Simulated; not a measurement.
# I6Si2, PBE: a self-consistent calculation at fixed positions

Program: an electronic-structure code (development build), plane waves with its own PAW datasets. The cell is a known structure type with other elements put in, at an estimated volume. It was generated, and needn't be a real material.

## Input

Lengths are in Å, energies in eV and positions fractional. Keys for the starting density, mixing and convergence are left out.

```yaml
crystal:
  lattice:
    - [7.199633, 0.0, 0.0]
    - [-3.599817, 6.235068, 0.0]
    - [0.0, 0.0, 7.672752]
  atoms:
    - { symbol: I, position: [0.03, 0.37, 0.25] }
    - { symbol: I, position: [0.66, 0.03, 0.75] }
    - { symbol: I, position: [0.63, 0.66, 0.25] }
    - { symbol: I, position: [0.97, 0.63, 0.75] }
    - { symbol: I, position: [0.34, 0.97, 0.25] }
    - { symbol: I, position: [0.37, 0.34, 0.75] }
    - { symbol: Si, position: [0.3333, 0.6667, 0.25] }
    - { symbol: Si, position: [0.6666, 0.3333, 0.75] }
kpoints:
  mp_grid: { grid: [3, 3, 3], shift: [0.0, 0.0, 0.5] }
magnetization:
  spin_polarized: false
scf:
  occupations: { method: fermi_dirac }
  lower_state_search: "off"
hamiltonian:
  pseudopotentials: { kind: paw }
  xc: pbe
basis:
  ecutwfc: 420
```

## Result

- Free energy: -46344.2284 eV per cell, -5793.0285 eV per atom (its zero depends on the PAW datasets)
- Energy extrapolated to zero smearing: -46344.1189 eV per cell
- Valence electrons: 110
- k-points at the start of the run: 10
- Spin: not polarised

Electrons near each atom are the smooth valence density's integral over a sphere (radii in Å: I 1.40, Si 1.40). The spheres may overlap, only waves up to 11 Å⁻¹ are summed, and the values aren't ionic charges.

| Atom | Electrons |
|---|---|
| I 1 | 15.28 |
| I 2 | 15.28 |
| I 3 | 15.28 |
| I 4 | 15.28 |
| I 5 | 15.28 |
| I 6 | 15.28 |
| Si 7 | 4.46 |
| Si 8 | 4.46 |

Long-wave Fourier components of the smooth valence density, as its integral over the cell times exp(-iG·r), in electrons:

| h k l | d, Å | Re | Im |
|---|---|---|---|
| 0 1 0 | 6.235 | -10.0 | 0.00 |
| 1 -1 0 | 6.235 | -10.0 | 0.00 |
| 1 0 0 | 6.235 | -10.0 | 0.00 |
| 0 1 1 | 4.839 | 12.4 | 0.00 |
| 0 1 -1 | 4.839 | -12.4 | 0.00 |
| 1 -1 1 | 4.839 | 12.4 | 0.00 |
| 1 -1 -1 | 4.839 | -12.4 | 0.00 |
| 1 0 1 | 4.839 | -12.4 | 0.00 |
| 1 0 -1 | 4.839 | 12.4 | 0.00 |
| 0 0 2 | 3.836 | -75.6 | 0.00 |
| 1 -2 0 | 3.600 | -29.8 | 0.00 |
| 1 1 0 | 3.600 | -29.8 | 0.00 |
| 2 -1 0 | 3.600 | -29.8 | 0.00 |
| 0 1 2 | 3.267 | 6.49 | 0.00 |

This state isn't known to be the ground state.
